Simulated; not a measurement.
# Sc3GeB, PBE: a self-consistent calculation at fixed positions

Program: an electronic-structure code (development build), plane waves with its own PAW datasets. The cell is a known structure type with other elements put in, then strained and with its atoms displaced. It was generated, and needn't be a real material.

## Input

Lengths are in Å, energies in eV and positions fractional. Keys for the starting density, mixing and convergence are left out.

```yaml
crystal:
  lattice:
    - [4.420712, 0.006512, -0.030942]
    - [0.006512, 4.436223, -0.000346]
    - [-0.030942, -0.000346, 4.501718]
  atoms:
    - { symbol: Sc, position: [0.984591, 0.50358, 0.480048] }
    - { symbol: Sc, position: [0.511837, 0.9965, 0.49941] }
    - { symbol: Sc, position: [0.501715, 0.516142, 0.02329] }
    - { symbol: Ge, position: [0.996443, 0.985939, 0.013888] }
    - { symbol: B, position: [0.488487, 0.514489, 0.533021] }
kpoints:
  mp_grid: { grid: [4, 4, 4], shift: [0.0, 0.0, 0.5] }
magnetization:
  spin_polarized: false
scf:
  occupations: { method: fermi_dirac }
  lower_state_search: "off"
hamiltonian:
  pseudopotentials: { kind: paw }
  xc: pbe
basis:
  ecutwfc: 420
```

## Result

- Free energy: -10860.5662 eV per cell, -2172.1132 eV per atom (its zero depends on the PAW datasets)
- Energy extrapolated to zero smearing: -10860.5411 eV per cell
- Valence electrons: 50
- k-points at the start of the run: 32
- Spin: not polarised

Electrons near each atom are the smooth valence density's integral over a sphere (radii in Å: Sc 1.40, Ge 1.40, B 1.15). The spheres may overlap, only waves up to 11 Å⁻¹ are summed, and the values aren't ionic charges.

| Atom | Electrons |
|---|---|
| Sc 1 | 9.81 |
| Sc 2 | 9.83 |
| Sc 3 | 9.78 |
| Ge 4 | 12.86 |
| B 5 | 3.17 |

Long-wave Fourier components of the smooth valence density, as its integral over the cell times exp(-iG·r), in electrons:

| h k l | d, Å | Re | Im |
|---|---|---|---|
| 0 0 1 | 4.501 | 0.98 | -2.83 |
| 0 1 0 | 4.436 | 1.02 | 2.48 |
| 1 0 0 | 4.420 | 1.01 | 1.60 |
| 1 0 -1 | 3.176 | 5.09 | 0.34 |
| 0 1 -1 | 3.160 | 4.91 | 0.54 |
| 0 1 1 | 3.159 | 5.26 | 1.62 |
| 1 1 0 | 3.136 | 5.04 | 0.17 |
| 1 0 1 | 3.132 | 5.32 | -1.76 |
| 1 -1 0 | 3.127 | 5.12 | 0.07 |
| 1 1 -1 | 2.585 | 24.0 | 1.13 |
| 1 -1 -1 | 2.580 | 24.1 | 0.48 |
| 1 1 1 | 2.561 | 23.8 | -0.11 |
| 1 -1 1 | 2.556 | 23.7 | -0.78 |
| 0 0 2 | 2.251 | 22.4 | -1.80 |

This state isn't known to be the ground state.
